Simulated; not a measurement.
# SiO2B2, r2SCAN: a self-consistent calculation at fixed positions

Program: an electronic-structure code (development build), plane waves with its own PAW datasets. The cell is a known structure type with other elements put in, at an estimated volume. It was generated, and needn't be a real material.

## Input

Lengths are in Å, energies in eV and positions fractional. Keys for the starting density, mixing and convergence are left out.

```yaml
crystal:
  lattice:
    - [0.0, 2.973944, 0.0]
    - [2.973944, 0.0, 0.0]
    - [1.486972, 1.486972, -5.076535]
  atoms:
    - { symbol: Si, position: [0.0, 0.0, 0.0] }
    - { symbol: O, position: [0.25, 0.75, 0.5] }
    - { symbol: O, position: [0.75, 0.25, 0.5] }
    - { symbol: B, position: [0.344, 0.344, 0.312] }
    - { symbol: B, position: [0.656, 0.656, 0.688] }
kpoints:
  mp_grid: { grid: [6, 6, 4], shift: [0.0, 0.0, 0.0] }
magnetization:
  spin_polarized: false
scf:
  occupations: { method: fermi_dirac }
  lower_state_search: "off"
hamiltonian:
  pseudopotentials: { kind: paw }
  xc: r2scan
basis:
  ecutwfc: 500
```

## Result

- Free energy: -2081.0816 eV per cell, -416.2163 eV per atom (its zero depends on the PAW datasets)
- Energy extrapolated to zero smearing: -2081.0487 eV per cell
- Valence electrons: 22
- k-points at the start of the run: 47
- Spin: not polarised

Electrons near each atom are the smooth valence density's integral over a sphere (radii in Å: Si 1.40, O 0.95, B 1.15). The spheres may overlap, only waves up to 11 Å⁻¹ are summed, and the values aren't ionic charges.

| Atom | Electrons |
|---|---|
| Si 1 | 2.93 |
| O 2 | 5.82 |
| O 3 | 5.82 |
| B 4 | 2.87 |
| B 5 | 2.87 |

Long-wave Fourier components of the smooth valence density, as its integral over the cell times exp(-iG·r), in electrons:

| h k l | d, Å | Re | Im |
|---|---|---|---|
| 0 0 1 | 5.077 | -9.83 | 0.00 |
| 0 1 0 | 2.854 | -0.56 | 0.00 |
| 0 1 1 | 2.854 | -0.56 | 0.00 |
| 1 0 0 | 2.854 | -0.56 | 0.00 |
| 1 0 1 | 2.854 | -0.56 | 0.00 |
| 0 0 2 | 2.538 | 7.12 | 0.00 |
| 0 1 2 | 2.234 | 1.36 | 0.00 |
| 0 1 -1 | 2.234 | 1.36 | 0.00 |
| 1 0 2 | 2.234 | 1.36 | 0.00 |
| 1 0 -1 | 2.234 | 1.36 | 0.00 |
| 1 1 1 | 2.103 | -5.45 | 0.00 |
| 1 -1 0 | 2.103 | -5.45 | 0.00 |
| 1 1 0 | 1.943 | 5.65 | 0.00 |
| 1 1 2 | 1.943 | 5.65 | 0.00 |

This state isn't known to be the ground state.
